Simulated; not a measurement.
# Pt4S2Sr4, r2SCAN: a self-consistent calculation at fixed positions

Program: an electronic-structure code (development build), plane waves with its own PAW datasets. The cell is a known structure type with other elements put in, then strained and with its atoms displaced. It was generated, and needn't be a real material.

## Input

Lengths are in Å, energies in eV and positions fractional. Keys for the starting density, mixing and convergence are left out.

```yaml
crystal:
  lattice:
    - [5.203385, 3.165443, -0.049178]
    - [5.153781, -3.080413, -0.047389]
    - [1.984221, 0.01808, -7.698599]
  atoms:
    - { symbol: Pt, position: [0.279554, 0.999276, 0.997395] }
    - { symbol: Pt, position: [0.016274, 0.71417, 0.506759] }
    - { symbol: Pt, position: [0.728167, 0.010795, 0.001909] }
    - { symbol: Pt, position: [0.99661, 0.271029, 0.49183] }
    - { symbol: S, position: [0.135914, 0.870709, 0.748645] }
    - { symbol: S, position: [0.868942, 0.129431, 0.255374] }
    - { symbol: Sr, position: [0.488602, 0.229063, 0.649019] }
    - { symbol: Sr, position: [0.786305, 0.503296, 0.850596] }
    - { symbol: Sr, position: [0.504001, 0.787506, 0.352302] }
    - { symbol: Sr, position: [0.215853, 0.488522, 0.148939] }
kpoints:
  mp_grid: { grid: [4, 4, 3], shift: [0.5, 0.0, 0.0] }
magnetization:
  spin_polarized: false
scf:
  occupations: { method: fermi_dirac }
  lower_state_search: "off"
hamiltonian:
  pseudopotentials: { kind: paw }
  xc: r2scan
total_charge: -1
basis:
  ecutwfc: 500
```

## Result

- Free energy: -66176.0730 eV per cell, -6617.6073 eV per atom (its zero depends on the PAW datasets)
- Energy extrapolated to zero smearing: -66175.9905 eV per cell
- Valence electrons: 125
- k-points at the start of the run: 24
- Spin: not polarised

Electrons near each atom are the smooth valence density's integral over a sphere (radii in Å: Pt 1.40, S 1.32, Sr 1.40). The spheres may overlap, only waves up to 11 Å⁻¹ are summed, and the values aren't ionic charges.

| Atom | Electrons |
|---|---|
| Pt 1 | 16.99 |
| Pt 2 | 17.00 |
| Pt 3 | 16.99 |
| Pt 4 | 17.02 |
| S 5 | 5.25 |
| S 6 | 5.25 |
| Sr 7 | 8.08 |
| Sr 8 | 8.08 |
| Sr 9 | 8.07 |
| Sr 10 | 8.08 |

Long-wave Fourier components of the smooth valence density, as its integral over the cell times exp(-iG·r), in electrons:

| h k l | d, Å | Re | Im |
|---|---|---|---|
| 0 0 1 | 7.680 | -0.26 | -0.02 |
| 1 0 0 | 5.335 | 20.3 | -1.60 |
| 0 1 0 | 5.261 | 19.4 | -1.76 |
| 1 1 0 | 5.002 | -5.54 | 0.09 |
| 1 1 1 | 4.797 | -1.49 | 0.67 |
| 1 0 1 | 4.696 | -27.5 | 1.19 |
| 0 1 1 | 4.644 | 27.4 | -1.34 |
| 1 0 -1 | 4.123 | -20.1 | 1.49 |
| 0 1 -1 | 4.089 | 21.3 | -0.25 |
| 0 0 2 | 3.840 | 38.4 | 0.56 |
| 1 1 -1 | 3.769 | 0.12 | -0.23 |
| 1 1 2 | 3.517 | 12.1 | 0.22 |
| 1 0 2 | 3.343 | 8.08 | -0.44 |
| 0 1 2 | 3.324 | 9.89 | 0.02 |

This state isn't known to be the ground state.
